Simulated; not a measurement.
# SbMnPd2, a composed functional: a self-consistent calculation at fixed positions

Program: an electronic-structure code (development build), plane waves with its own PAW datasets. The cell is strained, with displaced atoms. It was generated, and needn't be a real material.

## Input

Lengths are in Å, energies in eV and positions fractional. Keys for the starting density, mixing and convergence are left out.

```yaml
crystal:
  lattice:
    - [-0.059371, 3.032937, 3.322367]
    - [3.259591, -0.049246, 3.312242]
    - [3.2506, 3.013821, -0.040256]
  atoms:
    - { symbol: Sb, position: [0.983866, 0.942416, 0.045022] }
    - { symbol: Mn, position: [0.554186, 0.433843, 0.526282], spin: 4.5 }
    - { symbol: Pd, position: [0.297014, 0.275066, 0.203968], spin: 1.0 }
    - { symbol: Pd, position: [0.734867, 0.75839, 0.717233], spin: 1.0 }
kpoints:
  mp_grid: { grid: [3, 3, 3], shift: [0, 0, 0] }
magnetization:
  spin_polarized: true
scf:
  occupations: { method: gaussian, width: 0.0216 }
  lower_state_search: full
hamiltonian:
  pseudopotentials: { kind: paw }
  xc:
    exchange: pbe
    correlation: pbe
    exx: { coeff: 0.456, omega: 0.114 }
basis:
  ecutwfc: 420
```

## Result

The hybrid ran on the mesh above. Its free energy and density were then corrected to a 5×5×5 mesh, by adding the change that a PBE run showed between the two meshes.

- Free energy: -24348.2426 eV per cell, -6087.0607 eV per atom (its zero depends on the PAW datasets)
- Valence electrons: 66
- Spin: collinear
- Total spin moment of the cell: about 4.3 μB

Electrons near each atom are the smooth valence density's integral over a sphere (radii in Å: Sb 1.40, Mn 1.40, Pd 1.40). The spheres may overlap, only waves up to 11 Å⁻¹ are summed, and the values aren't ionic charges. The spin moments are the program's own, from other spheres that don't overlap.

| Atom | Electrons | Spin moment, μB |
|---|---|---|
| Sb 1 | 13.30 | -0.06 |
| Mn 2 | 14.06 | 4.45 |
| Pd 3 | 17.60 | 0.06 |
| Pd 4 | 17.58 | 0.05 |

Long-wave Fourier components of the smooth valence density, as the integral over the cell of the density times exp(-iG·r), in electrons:

| h k l | d, Å | Re | Im |
|---|---|---|---|
| 1 0 0 | 3.747 | -5.79 | 5.44 |
| 0 1 0 | 3.735 | -2.25 | -0.87 |
| 0 0 1 | 3.715 | -0.34 | -0.67 |
| 1 1 1 | 3.656 | 4.21 | 3.09 |
| 1 1 0 | 3.337 | -4.55 | 10.2 |
| 0 1 1 | 3.284 | -4.85 | -0.13 |
| 1 0 1 | 3.047 | -5.33 | -10.2 |
| 1 0 -1 | 2.359 | 32.1 | -5.11 |
| 1 2 1 | 2.323 | 31.6 | 5.18 |
| 0 1 -1 | 2.261 | 28.9 | 2.52 |
| 1 -1 0 | 2.258 | 30.0 | -7.42 |
| 2 1 1 | 2.240 | 30.0 | -2.59 |
| 1 1 2 | 2.210 | 30.6 | 2.09 |
| 1 1 -1 | 2.001 | -6.90 | 4.05 |

This state isn't known to be the ground state. The atoms' spin moments are those before the correction to the finer mesh.
